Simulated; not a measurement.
# NiTh, PBE +U: a self-consistent calculation at fixed positions

Program: an electronic-structure code (development build), plane waves with its own PAW datasets. The cell is a known structure type with other elements put in, at an estimated volume. It was generated, and needn't be a real material.

## Input

Lengths are in Å, energies in eV and positions fractional. Keys for the starting density, mixing and convergence are left out.

```yaml
crystal:
  lattice:
    - [3.532613, 0.0, 0.0]
    - [0.0, 3.532613, 0.0]
    - [0.0, 0.0, 3.532613]
  atoms:
    - { symbol: Ni, position: [0.0, 0.0, 0.0] }
    - { symbol: Th, position: [0.5, 0.5, 0.5] }
kpoints:
  mp_grid: { grid: [5, 5, 5], shift: [0.5, 0.5, 0.5] }
magnetization:
  spin_polarized: false
scf:
  occupations: { method: fermi_dirac }
  lower_state_search: "off"
hamiltonian:
  pseudopotentials: { kind: paw }
  xc: pbe
  hubbard:
    projectors: all-electron-ortho-atomic
    sites: [{ species: Ni, l: d, u_eff: 6.81 }]
basis:
  ecutwfc: 420
```

## Result

- Free energy: -19070.7070 eV per cell, -9535.3535 eV per atom (its zero depends on the PAW datasets)
- Energy extrapolated to zero smearing: -19070.6642 eV per cell
- Valence electrons: 30
- k-points at the start of the run: 10
- Spin: not polarised

Electrons near each atom are the smooth valence density's integral over a sphere (radii in Å: Ni 1.38, Th 1.40). The spheres may overlap, only waves up to 11 Å⁻¹ are summed, and the values aren't ionic charges.

| Atom | Electrons |
|---|---|
| Ni 1 | 17.73 |
| Th 2 | 8.61 |

Eigenvalues of the Hubbard occupation matrices (for one spin):

- Ni 1 3d: 0.89 0.89 0.92 0.92 0.92

Long-wave Fourier components of the smooth valence density, as the integral over the cell of the density times exp(-iG·r), in electrons:

| h k l | d, Å | Re | Im |
|---|---|---|---|
| 0 0 1 | 3.533 | 9.69 | 0.00 |
| 0 1 0 | 3.533 | 9.69 | 0.00 |
| 1 0 0 | 3.533 | 9.69 | 0.00 |
| 0 1 1 | 2.498 | 14.8 | 0.00 |
| 0 1 -1 | 2.498 | 14.8 | 0.00 |
| 1 0 1 | 2.498 | 14.8 | 0.00 |
| 1 0 -1 | 2.498 | 14.8 | 0.00 |
| 1 1 0 | 2.498 | 14.8 | 0.00 |
| 1 -1 0 | 2.498 | 14.8 | 0.00 |
| 1 1 1 | 2.040 | 9.49 | 0.00 |
| 1 1 -1 | 2.040 | 9.49 | 0.00 |
| 1 -1 1 | 2.040 | 9.49 | 0.00 |
| 1 -1 -1 | 2.040 | 9.49 | 0.00 |
| 0 0 2 | 1.766 | 9.84 | 0.00 |

This state isn't known to be the ground state. Spin polarisation was switched off, and a magnetic state may lie much lower.
